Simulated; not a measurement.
# Pb2Ga4O8, PBEsol: a self-consistent calculation at fixed positions

Program: an electronic-structure code (development build), plane waves with its own PAW datasets. The cell is a known structure type with other elements put in, at an estimated volume, with no exact symmetry. It was generated, and needn't be a real material.

## Input

Lengths are in Å, energies in eV and positions fractional. Keys for the starting density, mixing and convergence are left out.

```yaml
crystal:
  lattice:
    - [2.88486115, -0.03108101, 4.62645365]
    - [0.00021935, 8.64111402, -0.05850931]
    - [-2.5675022, -0.03121911, 4.63458871]
  atoms:
    - { symbol: Pb, position: [0.058759, 0.258606, 0.965153] }
    - { symbol: Pb, position: [0.938264, 0.756901, 0.011264] }
    - { symbol: Ga, position: [0.310047, 0.042049, 0.383187] }
    - { symbol: Ga, position: [0.645494, 0.938532, 0.681012] }
    - { symbol: Ga, position: [0.638512, 0.55667, 0.770407] }
    - { symbol: Ga, position: [0.331557, 0.449567, 0.385384] }
    - { symbol: O, position: [0.384646, 0.069431, 0.991044] }
    - { symbol: O, position: [0.381445, 0.456055, 0.981433] }
    - { symbol: O, position: [0.973085, 0.00857, 0.684607] }
    - { symbol: O, position: [0.015538, 0.491037, 0.670762] }
    - { symbol: O, position: [0.631028, 0.844783, 0.326831] }
    - { symbol: O, position: [0.669896, 0.553829, 0.331345] }
    - { symbol: O, position: [0.644617, 0.738231, 0.858708] }
    - { symbol: O, position: [0.377182, 0.2413, 0.47574] }
kpoints:
  mp_grid: { grid: [4, 2, 4], shift: [0.5, 0.0, 0.5] }
magnetization:
  spin_polarized: false
scf:
  occupations: { method: methfessel_paxton, width: 0.0146 }
  lower_state_search: "off"
hamiltonian:
  pseudopotentials: { kind: paw }
  xc: pbesol
basis:
  ecutwfc: 420
```

## Result

- Free energy: -42966.4840 eV per cell, -3069.0346 eV per atom (its zero depends on the PAW datasets)
- Energy extrapolated to zero smearing: -42966.4840 eV per cell
- Valence electrons: 128
- k-points at the start of the run: 16
- Spin: not polarised

Electrons near each atom are the smooth valence density's integral over a sphere (radii in Å: Pb 1.40, Ga 1.40, O 0.95). The spheres may overlap, only waves up to 11 Å⁻¹ are summed, and the values aren't ionic charges.

| Atom | Electrons |
|---|---|
| Pb 1 | 11.83 |
| Pb 2 | 12.41 |
| Ga 3 | 12.84 |
| Ga 4 | 12.52 |
| Ga 5 | 14.39 |
| Ga 6 | 13.20 |
| O 7 | 5.61 |
| O 8 | 5.87 |
| O 9 | 5.70 |
| O 10 | 5.76 |
| O 11 | 5.68 |
| O 12 | 5.56 |
| O 13 | 5.88 |
| O 14 | 5.68 |

Long-wave Fourier components of the smooth valence density, as the integral over the cell of the density times exp(-iG·r), in electrons:

| h k l | d, Å | Re | Im |
|---|---|---|---|
| 0 1 0 | 8.640 | -2.90 | 3.99 |
| 1 0 0 | 4.765 | -14.2 | -0.17 |
| 0 0 1 | 4.631 | 0.26 | 12.2 |
| 1 0 1 | 4.630 | -3.76 | 14.3 |
| 0 2 0 | 4.320 | 23.2 | 2.26 |
| 1 -1 0 | 4.184 | 35.0 | 1.97 |
| 1 1 0 | 4.161 | -31.0 | -4.49 |
| 1 -1 1 | 4.104 | -7.84 | 0.98 |
| 0 1 -1 | 4.094 | 2.42 | 5.68 |
| 0 1 1 | 4.069 | -11.6 | 5.70 |
| 1 1 1 | 4.059 | 7.06 | -5.30 |
| 1 -2 0 | 3.211 | -19.1 | -6.84 |
| 1 2 0 | 3.190 | -21.1 | -5.66 |
| 1 -2 1 | 3.180 | -33.7 | -4.12 |

This state isn't known to be the ground state.
